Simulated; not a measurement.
# Au2LuB2, a composed functional: a self-consistent calculation at fixed positions

Program: an electronic-structure code (development build), plane waves with its own PAW datasets. The cell is a known structure type with other elements put in, at an estimated volume. It was generated, and needn't be a real material.

## Input

Lengths are in Å, energies in eV and positions fractional. Keys for the starting density, mixing and convergence are left out.

```yaml
crystal:
  lattice:
    - [0.0, 3.798766, 0.0]
    - [3.798766, 0.0, 0.0]
    - [1.899383, 1.899383, -5.04186]
  atoms:
    - { symbol: Au, position: [0.75, 0.25, 0.5] }
    - { symbol: Au, position: [0.25, 0.75, 0.5] }
    - { symbol: Lu, position: [0.0, 0.0, 0.0] }
    - { symbol: B, position: [0.375, 0.375, 0.25] }
    - { symbol: B, position: [0.625, 0.625, 0.75] }
kpoints:
  mp_grid: { grid: [5, 5, 4], shift: [0.0, 0.0, 0.0] }
magnetization:
  spin_polarized: false
scf:
  occupations: { method: gaussian, width: 0.0163 }
  lower_state_search: "off"
hamiltonian:
  pseudopotentials: { kind: paw }
  xc: { exchange: r2scan, correlation: pbesol }
basis:
  ecutwfc: 500
```

## Result

- Free energy: -41423.2623 eV per cell, -8284.6525 eV per atom (its zero depends on the PAW datasets)
- Energy extrapolated to zero smearing: -41423.2620 eV per cell
- Valence electrons: 69
- k-points at the start of the run: 33
- Spin: not polarised

Electrons near each atom are the smooth valence density's integral over a sphere (radii in Å: Au 1.40, Lu 1.40, B 1.15). The spheres may overlap, only waves up to 11 Å⁻¹ are summed, and the values aren't ionic charges.

| Atom | Electrons |
|---|---|
| Au 1 | 18.35 |
| Au 2 | 18.35 |
| Lu 3 | 22.77 |
| B 4 | 2.71 |
| B 5 | 2.71 |

Long-wave Fourier components of the smooth valence density, as its integral over the cell times exp(-iG·r), in electrons:

| h k l | d, Å | Re | Im |
|---|---|---|---|
| 0 0 1 | 5.042 | -10.2 | 0.00 |
| 0 1 0 | 3.555 | 16.3 | 0.00 |
| 1 0 0 | 3.555 | 16.3 | 0.00 |
| 0 1 1 | 3.555 | 16.3 | 0.00 |
| 1 0 1 | 3.555 | 16.3 | 0.00 |
| 1 1 1 | 2.686 | -2.93 | 0.00 |
| 1 -1 0 | 2.686 | -2.94 | 0.00 |
| 0 0 2 | 2.521 | 32.9 | 0.00 |
| 0 1 -1 | 2.517 | 16.6 | 0.00 |
| 1 0 -1 | 2.517 | 16.6 | 0.00 |
| 0 1 2 | 2.517 | 16.6 | 0.00 |
| 1 0 2 | 2.517 | 16.6 | 0.00 |
| 1 1 0 | 2.371 | 32.8 | 0.00 |
| 1 1 2 | 2.371 | 32.8 | 0.00 |

This state isn't known to be the ground state.
